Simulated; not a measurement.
# OsCl2, HSE06: a self-consistent calculation at fixed positions

Program: an electronic-structure code (development build), plane waves with its own PAW datasets. The cell is a known structure type with other elements put in, then strained and with its atoms displaced. It was generated, and needn't be a real material.

## Input

Lengths are in Å, energies in eV and positions fractional. Keys for the starting density, mixing and convergence are left out.

```yaml
crystal:
  lattice:
    - [3.673242, 0.000187, -0.002405]
    - [-1.836459, 3.173794, 0.002983]
    - [-0.003908, -2.112673, 5.800084]
  atoms:
    - { symbol: Os, position: [0.972917, 0.00804, 0.982203], spin: 2.0 }
    - { symbol: Cl, position: [0.24186, 0.525462, 0.752288], spin: 0.0 }
    - { symbol: Cl, position: [0.772413, 0.498496, 0.233734], spin: 0.0 }
kpoints:
  mp_grid: { grid: [4, 4, 2], shift: [0, 0, 0] }
magnetization:
  spin_polarized: true
scf:
  occupations: { method: fermi_dirac }
hamiltonian:
  pseudopotentials: { kind: paw }
  xc: hse06
basis:
  ecutwfc: 420
```

## Result

The hybrid ran on the mesh above. Its free energy and density were then corrected to a 6×6×3 mesh, by adding the change that a PBE run showed between the two meshes.

- Free energy: -13545.5900 eV per cell, -4515.1967 eV per atom (its zero depends on the PAW datasets)
- Valence electrons: 30
- k-points at the start of the run: 20
- Spin: collinear, with every site's spin moment under 0.01 μB

Electrons near each atom are the smooth valence density's integral over a sphere (radii in Å: Os 1.40, Cl 1.28). The spheres may overlap, only waves up to 11 Å⁻¹ are summed, and the values aren't ionic charges.

| Atom | Electrons |
|---|---|
| Os 1 | 14.57 |
| Cl 2 | 6.26 |
| Cl 3 | 6.24 |

Long-wave Fourier components of the smooth valence density, as its integral over the cell times exp(-iG·r), in electrons:

| h k l | d, Å | Re | Im |
|---|---|---|---|
| 0 0 1 | 5.801 | 14.1 | 1.52 |
| 1 -1 0 | 3.128 | 7.90 | 2.02 |
| 1 0 0 | 3.127 | 10.0 | 1.59 |
| 0 1 -1 | 3.122 | 9.51 | -1.56 |
| 1 0 -1 | 2.987 | 2.28 | 1.16 |
| 1 -1 1 | 2.985 | 1.73 | 2.50 |
| 0 1 0 | 2.983 | 2.22 | 0.06 |
| 0 0 2 | 2.901 | 2.11 | 1.41 |
| 1 -1 -1 | 2.569 | 12.6 | 0.76 |
| 1 0 1 | 2.566 | 12.5 | 2.15 |
| 0 1 -2 | 2.563 | 12.4 | -2.91 |
| 1 0 -2 | 2.348 | 5.79 | -0.23 |
| 0 1 1 | 2.347 | 6.09 | 0.45 |
| 1 -1 2 | 2.345 | 6.34 | 2.97 |

This state isn't known to be the ground state.
